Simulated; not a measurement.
# Pb2Br2Si2, a composed functional: a self-consistent calculation at fixed positions

Program: an electronic-structure code (development build), plane waves with its own PAW datasets. The cell is a known structure type with other elements put in, at an estimated volume. It was generated, and needn't be a real material.

## Input

Lengths are in Å, energies in eV and positions fractional. Keys for the starting density, mixing and convergence are left out.

```yaml
crystal:
  lattice:
    - [4.266281, 0.0, 0.0]
    - [0.0, 4.266281, 0.0]
    - [0.0, 0.0, 7.746668]
  atoms:
    - { symbol: Pb, position: [0.0, 0.5, 0.195] }
    - { symbol: Pb, position: [0.5, 0.0, 0.805] }
    - { symbol: Br, position: [0.0, 0.5, 0.65] }
    - { symbol: Br, position: [0.5, 0.0, 0.35] }
    - { symbol: Si, position: [0.5, 0.5, 0.0] }
    - { symbol: Si, position: [0.0, 0.0, 0.0] }
kpoints:
  mp_grid: { grid: [4, 4, 3], shift: [0.0, 0.0, 0.0] }
magnetization:
  spin_polarized: false
scf:
  occupations: { method: fermi_dirac, width: 0.0383 }
  lower_state_search: "off"
hamiltonian:
  pseudopotentials: { kind: paw }
  xc: { exchange: r2scan, correlation: pbe }
basis:
  ecutwfc: 500
```

## Result

- Free energy: -30698.0937 eV per cell, -5116.3489 eV per atom (its zero depends on the PAW datasets)
- Energy extrapolated to zero smearing: -30698.0855 eV per cell
- Valence electrons: 50
- k-points at the start of the run: 12
- Spin: not polarised

Electrons near each atom are the smooth valence density's integral over a sphere (radii in Å: Pb 1.40, Br 1.40, Si 1.40). The spheres may overlap, only waves up to 11 Å⁻¹ are summed, and the values aren't ionic charges.

| Atom | Electrons |
|---|---|
| Pb 1 | 12.16 |
| Pb 2 | 12.16 |
| Br 3 | 6.10 |
| Br 4 | 6.10 |
| Si 5 | 3.35 |
| Si 6 | 3.35 |

Long-wave Fourier components of the smooth valence density, as its integral over the cell times exp(-iG·r), in electrons:

| h k l | d, Å | Re | Im |
|---|---|---|---|
| 0 0 1 | 7.747 | 7.63 | 0.00 |
| 0 0 2 | 3.873 | -13.2 | 0.00 |
| 0 1 1 | 3.737 | 0.00 | 10.5 |
| 0 1 -1 | 3.737 | 0.00 | -10.5 |
| 1 0 1 | 3.737 | 0.00 | -10.5 |
| 1 0 -1 | 3.737 | 0.00 | 10.5 |
| 1 1 0 | 3.017 | -18.7 | 0.00 |
| 1 -1 0 | 3.017 | -18.7 | 0.00 |
| 0 1 2 | 2.868 | 0.00 | 14.2 |
| 0 1 -2 | 2.868 | 0.00 | -14.2 |
| 1 0 2 | 2.868 | 0.00 | -14.2 |
| 1 0 -2 | 2.868 | 0.00 | 14.2 |
| 1 1 1 | 2.811 | -0.15 | 0.00 |
| 1 1 -1 | 2.811 | -0.15 | 0.00 |

This state isn't known to be the ground state.
